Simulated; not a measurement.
# Dy2Cl2O4H4, PBE: a self-consistent calculation at fixed positions

Program: an electronic-structure code (development build), plane waves with its own PAW datasets. The cell is strained, with displaced atoms. It was generated, and needn't be a real material.

## Input

Lengths are in Å, energies in eV and positions fractional. Keys for the starting density, mixing and convergence are left out.

```yaml
crystal:
  lattice:
    - [6.321035, 0.152738, 0.011735]
    - [0.089902, 3.641944, -0.037573]
    - [-2.077769, -0.115334, 6.337786]
  atoms:
    - { symbol: Dy, position: [0.297601, 0.261282, 0.126454], spin: 5.0 }
    - { symbol: Dy, position: [0.714381, 0.742773, 0.898013], spin: 5.0 }
    - { symbol: Cl, position: [0.264913, 0.714478, 0.450325] }
    - { symbol: Cl, position: [0.772666, 0.288283, 0.576828] }
    - { symbol: O, position: [0.100595, 0.755261, 0.91125] }
    - { symbol: O, position: [0.900089, 0.273814, 0.098468] }
    - { symbol: H, position: [0.122887, 0.769349, 0.7478] }
    - { symbol: H, position: [0.875526, 0.236868, 0.240481] }
    - { symbol: O, position: [0.562818, 0.76577, 0.176919] }
    - { symbol: O, position: [0.436857, 0.255194, 0.83859] }
    - { symbol: H, position: [0.689292, 0.762646, 0.317148] }
    - { symbol: H, position: [0.335035, 0.259773, 0.701153] }
kpoints:
  mp_grid: { grid: [3, 5, 3], shift: [0.0, 0.0, 0.0] }
magnetization:
  spin_polarized: true
scf:
  occupations: { method: fermi_dirac, width: 0.1426 }
hamiltonian:
  pseudopotentials: { kind: paw }
  xc: pbe
basis:
  ecutwfc: 420
```

## Result

- Free energy: -25716.3738 eV per cell, -2143.0312 eV per atom (its zero depends on the PAW datasets)
- Energy extrapolated to zero smearing: -25716.0925 eV per cell
- Valence electrons: 82
- k-points at the start of the run: 23
- Spin: collinear
- Total spin moment of the cell: about 10.0 μB

Electrons near each atom are the smooth valence density's integral over a sphere (radii in Å: Dy 1.40, Cl 1.28, O 0.95, H 0.66). The spheres may overlap, only waves up to 11 Å⁻¹ are summed, and the values aren't ionic charges. The spin moments are the program's own, from other spheres that don't overlap.

| Atom | Electrons | Spin moment, μB |
|---|---|---|
| Dy 1 | 17.68 | 4.86 |
| Dy 2 | 17.70 | 4.85 |
| Cl 3 | 6.25 | 0.01 |
| Cl 4 | 6.25 | 0.01 |
| O 5 | 5.72 | 0.01 |
| O 6 | 5.83 | 0.01 |
| H 7 | 0.69 | 0.00 |
| H 8 | 0.92 | 0.00 |
| O 9 | 5.83 | 0.01 |
| O 10 | 5.89 | 0.01 |
| H 11 | 0.91 | 0.00 |
| H 12 | 1.12 | 0.00 |

Long-wave Fourier components of the smooth valence density, as its integral over the cell times exp(-iG·r), in electrons:

| h k l | d, Å | Re | Im |
|---|---|---|---|
| 0 0 1 | 6.341 | 29.5 | -1.55 |
| 1 0 0 | 6.006 | -9.45 | 0.32 |
| 1 0 -1 | 5.244 | 11.7 | 0.14 |
| 1 0 1 | 3.812 | -16.4 | 3.09 |
| 0 1 0 | 3.638 | -3.85 | 0.02 |
| 1 0 -2 | 3.248 | 18.1 | 2.69 |
| 0 1 -1 | 3.184 | 11.4 | 0.70 |
| 0 0 2 | 3.170 | 5.61 | -1.14 |
| 1 1 0 | 3.168 | -16.3 | 0.21 |
| 0 1 1 | 3.128 | -10.9 | 0.79 |
| 2 0 -1 | 3.111 | -11.9 | -0.76 |
| 1 1 -1 | 3.065 | -15.3 | -1.03 |
| 1 -1 0 | 3.058 | 15.5 | -0.16 |
| 2 0 0 | 3.003 | -19.9 | 3.39 |

This state isn't known to be the ground state. An open f shell has many self-consistent states, and a run often ends in a higher one.
